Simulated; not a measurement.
# Mo2InO8Rb, r2SCAN with spin-orbit coupling: a self-consistent calculation at fixed positions

Program: an electronic-structure code (development build), plane waves with its own PAW datasets. The cell is strained, with displaced atoms. It was generated, and needn't be a real material.

## Input

Lengths are in Å, energies in eV and positions fractional. Keys for the starting density, mixing and convergence are left out.

```yaml
crystal:
  lattice:
    - [5.917836, 0.070854, -0.015506]
    - [-2.897557, 5.19853, 0.010933]
    - [-0.020321, 0.004811, 7.72861]
  atoms:
    - { symbol: Mo, position: [0.326707, 0.670349, 0.233344] }
    - { symbol: Mo, position: [0.70374, 0.329734, 0.748956] }
    - { symbol: In, position: [0.962657, 0.961729, 0.989965] }
    - { symbol: O, position: [0.312093, 0.662989, 0.485529] }
    - { symbol: O, position: [0.678231, 0.341542, 0.505969] }
    - { symbol: Rb, position: [0.982243, 0.983905, 0.490358] }
    - { symbol: O, position: [0.115831, 0.266825, 0.164538] }
    - { symbol: O, position: [0.717578, 0.857165, 0.161454] }
    - { symbol: O, position: [0.152691, 0.875383, 0.160059] }
    - { symbol: O, position: [0.278447, 0.162287, 0.835905] }
    - { symbol: O, position: [0.814645, 0.67767, 0.809385] }
    - { symbol: O, position: [0.839079, 0.14259, 0.828917] }
kpoints:
  mp_grid: { grid: [4, 4, 3], shift: [0.5, 0.5, 0.0] }
magnetization:
  noncollinear: true
  spin_orbit: true
scf:
  occupations: { method: gaussian, width: 0.0843 }
hamiltonian:
  pseudopotentials: { kind: paw_fr }
  xc: r2scan
basis:
  ecutwfc: 500
```

## Result

- Free energy: -23342.7539 eV per cell, -1945.2295 eV per atom (its zero depends on the PAW datasets)
- Energy extrapolated to zero smearing: -23342.7539 eV per cell
- Valence electrons: 98
- k-points at the start of the run: 24
- Spin: spinor wavefunctions, with every site's spin moment under 0.01 μB

Electrons near each atom are the smooth valence density's integral over a sphere (radii in Å: Mo 1.40, In 1.40, O 0.95, Rb 1.40). The spheres may overlap, only waves up to 11 Å⁻¹ are summed, and the values aren't ionic charges.

| Atom | Electrons |
|---|---|
| Mo 1 | 12.32 |
| Mo 2 | 13.10 |
| In 3 | 12.43 |
| O 4 | 5.46 |
| O 5 | 5.53 |
| Rb 6 | 7.46 |
| O 7 | 5.52 |
| O 8 | 5.69 |
| O 9 | 5.64 |
| O 10 | 5.52 |
| O 11 | 5.68 |
| O 12 | 5.81 |

Long-wave Fourier components of the smooth valence density, as its integral over the cell times exp(-iG·r), in electrons:

| h k l | d, Å | Re | Im |
|---|---|---|---|
| 0 0 1 | 7.729 | 10.4 | 0.69 |
| 0 1 0 | 5.233 | 11.1 | 1.76 |
| 1 0 0 | 5.204 | 14.3 | 5.21 |
| 1 -1 0 | 5.099 | 9.08 | 1.54 |
| 0 1 1 | 4.336 | 36.9 | -0.60 |
| 0 1 -1 | 4.330 | -8.79 | 3.49 |
| 1 0 -1 | 4.324 | 36.7 | -0.07 |
| 1 0 1 | 4.309 | -13.1 | 0.96 |
| 1 -1 -1 | 4.266 | -6.56 | 2.31 |
| 1 -1 1 | 4.246 | 34.9 | 1.03 |
| 0 0 2 | 3.864 | -9.70 | -1.14 |
| 0 1 2 | 3.111 | 16.4 | 2.50 |
| 1 0 -2 | 3.108 | 13.7 | -0.60 |
| 0 1 -2 | 3.107 | 4.81 | 2.24 |

This state isn't known to be the ground state.
